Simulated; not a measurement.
# O8Zn4Sr4, revPBE: a self-consistent calculation at fixed positions

Program: an electronic-structure code (development build), plane waves with its own PAW datasets. The cell is strained, with displaced atoms. It was generated, and needn't be a real material.

## Input

Lengths are in Å, energies in eV and positions fractional. Keys for the starting density, mixing and convergence are left out.

```yaml
crystal:
  lattice:
    - [3.332644, -0.07219, 0.006965]
    - [-0.125848, 5.746482, -0.052643]
    - [0.023641, -0.102493, 11.804478]
  atoms:
    - { symbol: O, position: [0.292899, 0.250283, 0.459662] }
    - { symbol: O, position: [0.65789, 0.255802, 0.934684] }
    - { symbol: O, position: [0.691777, 0.747094, 0.516588] }
    - { symbol: O, position: [0.2622, 0.745226, 0.044158] }
    - { symbol: Zn, position: [0.313516, 0.776657, 0.626583] }
    - { symbol: Zn, position: [0.769547, 0.707821, 0.145894] }
    - { symbol: Zn, position: [0.835479, 0.207359, 0.375302] }
    - { symbol: Zn, position: [0.271081, 0.338684, 0.883467] }
    - { symbol: O, position: [0.233336, 0.021563, 0.755649] }
    - { symbol: O, position: [0.736618, 0.446206, 0.232313] }
    - { symbol: O, position: [0.722586, 0.939566, 0.249821] }
    - { symbol: O, position: [0.263933, 0.518296, 0.77591] }
    - { symbol: Sr, position: [0.206261, 0.233325, 0.141866] }
    - { symbol: Sr, position: [0.776148, 0.272273, 0.620697] }
    - { symbol: Sr, position: [0.69239, 0.813847, 0.872318] }
    - { symbol: Sr, position: [0.229125, 0.648605, 0.353121] }
kpoints:
  mp_grid: { grid: [5, 3, 2], shift: [0.0, 0.5, 0.0] }
magnetization:
  spin_polarized: false
scf:
  occupations: { method: fermi_dirac, width: 0.0783 }
  lower_state_search: "off"
hamiltonian:
  pseudopotentials: { kind: paw }
  xc: revpbe
basis:
  ecutwfc: 420
```

## Result

- Free energy: -32043.9670 eV per cell, -2002.7479 eV per atom (its zero depends on the PAW datasets)
- Energy extrapolated to zero smearing: -32043.9666 eV per cell
- Valence electrons: 136
- k-points at the start of the run: 16
- Spin: not polarised

Electrons near each atom are the smooth valence density's integral over a sphere (radii in Å: O 0.95, Zn 1.40, Sr 1.40). The spheres may overlap, only waves up to 11 Å⁻¹ are summed, and the values aren't ionic charges.

| Atom | Electrons |
|---|---|
| O 1 | 5.69 |
| O 2 | 5.88 |
| O 3 | 5.62 |
| O 4 | 5.60 |
| Zn 5 | 11.58 |
| Zn 6 | 12.31 |
| Zn 7 | 11.71 |
| Zn 8 | 13.72 |
| O 9 | 5.62 |
| O 10 | 5.80 |
| O 11 | 5.70 |
| O 12 | 5.78 |
| Sr 13 | 8.20 |
| Sr 14 | 8.06 |
| Sr 15 | 8.17 |
| Sr 16 | 8.18 |

Long-wave Fourier components of the smooth valence density, as the integral over the cell of the density times exp(-iG·r), in electrons:

| h k l | d, Å | Re | Im |
|---|---|---|---|
| 0 0 1 | 11.803 | 0.73 | -3.01 |
| 0 0 2 | 5.902 | -8.53 | 3.98 |
| 0 1 0 | 5.742 | -6.18 | -0.28 |
| 0 1 -1 | 5.200 | -5.34 | -0.88 |
| 0 1 1 | 5.128 | -3.76 | 3.27 |
| 0 1 -2 | 4.152 | -22.5 | 0.13 |
| 0 1 2 | 4.079 | 22.7 | -5.64 |
| 0 0 3 | 3.934 | -9.31 | 6.94 |
| 1 0 0 | 3.330 | -5.15 | -1.66 |
| 0 1 -3 | 3.273 | 5.24 | 1.53 |
| 0 1 3 | 3.219 | 5.47 | -2.94 |
| 1 0 1 | 3.208 | 21.0 | -11.4 |
| 1 0 -1 | 3.202 | -25.6 | 6.53 |
| 0 0 4 | 2.951 | -24.0 | 6.13 |

This state isn't known to be the ground state.
